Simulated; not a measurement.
# Ni8Si4, r2SCAN: a self-consistent calculation at fixed positions

Program: an electronic-structure code (development build), plane waves with its own PAW datasets. The cell is a known structure type with other elements put in, at an estimated volume. It was generated, and needn't be a real material.

## Input

Lengths are in Å, energies in eV and positions fractional. Keys for the starting density, mixing and convergence are left out.

```yaml
crystal:
  lattice:
    - [5.675103, 0.0, 0.0]
    - [0.0, 4.167326, 0.0]
    - [0.0, 0.0, 7.790178]
  atoms:
    - { symbol: Ni, position: [0.167, 0.25, 0.577] }
    - { symbol: Ni, position: [0.333, 0.75, 0.077] }
    - { symbol: Ni, position: [0.667, 0.25, 0.923] }
    - { symbol: Ni, position: [0.833, 0.75, 0.423] }
    - { symbol: Ni, position: [0.026, 0.25, 0.2] }
    - { symbol: Ni, position: [0.474, 0.75, 0.7] }
    - { symbol: Ni, position: [0.526, 0.25, 0.3] }
    - { symbol: Ni, position: [0.974, 0.75, 0.8] }
    - { symbol: Si, position: [0.73, 0.25, 0.6] }
    - { symbol: Si, position: [0.77, 0.75, 0.1] }
    - { symbol: Si, position: [0.23, 0.25, 0.9] }
    - { symbol: Si, position: [0.27, 0.75, 0.4] }
kpoints:
  mp_grid: { grid: [3, 4, 3], shift: [0.0, 0.5, 0.5] }
magnetization:
  spin_polarized: false
scf:
  occupations: { method: cold, width: 0.0237 }
  lower_state_search: "off"
hamiltonian:
  pseudopotentials: { kind: paw }
  xc: r2scan
basis:
  ecutwfc: 500
```

## Result

- Free energy: -49316.5944 eV per cell, -4109.7162 eV per atom (its zero depends on the PAW datasets)
- Energy extrapolated to zero smearing: -49316.5948 eV per cell
- Valence electrons: 160
- k-points at the start of the run: 8
- Spin: not polarised

Electrons near each atom are the smooth valence density's integral over a sphere (radii in Å: Ni 1.38, Si 1.40). The spheres may overlap, only waves up to 11 Å⁻¹ are summed, and the values aren't ionic charges.

| Atom | Electrons |
|---|---|
| Ni 1 | 17.41 |
| Ni 2 | 17.41 |
| Ni 3 | 17.41 |
| Ni 4 | 17.41 |
| Ni 5 | 17.25 |
| Ni 6 | 17.25 |
| Ni 7 | 17.25 |
| Ni 8 | 17.25 |
| Si 9 | 3.16 |
| Si 10 | 3.16 |
| Si 11 | 3.16 |
| Si 12 | 3.16 |

Long-wave Fourier components of the smooth valence density, as its integral over the cell times exp(-iG·r), in electrons:

| h k l | d, Å | Re | Im |
|---|---|---|---|
| 1 0 1 | 4.587 | -7.71 | 0.00 |
| 1 0 -1 | 4.587 | -7.71 | 0.00 |
| 0 0 2 | 3.895 | -12.3 | 0.00 |
| 0 1 1 | 3.675 | -24.9 | 0.00 |
| 0 1 -1 | 3.675 | 24.9 | 0.00 |
| 1 0 2 | 3.211 | -40.9 | 0.00 |
| 1 0 -2 | 3.211 | 40.9 | 0.00 |
| 1 1 1 | 3.084 | 36.1 | 0.00 |
| 1 1 -1 | 3.084 | 36.1 | 0.00 |
| 1 -1 1 | 3.084 | -36.1 | 0.00 |
| 1 -1 -1 | 3.084 | -36.1 | 0.00 |
| 2 0 0 | 2.838 | 20.3 | 0.00 |
| 2 0 1 | 2.666 | 5.41 | 0.00 |
| 2 0 -1 | 2.666 | -5.41 | 0.00 |

This state isn't known to be the ground state.
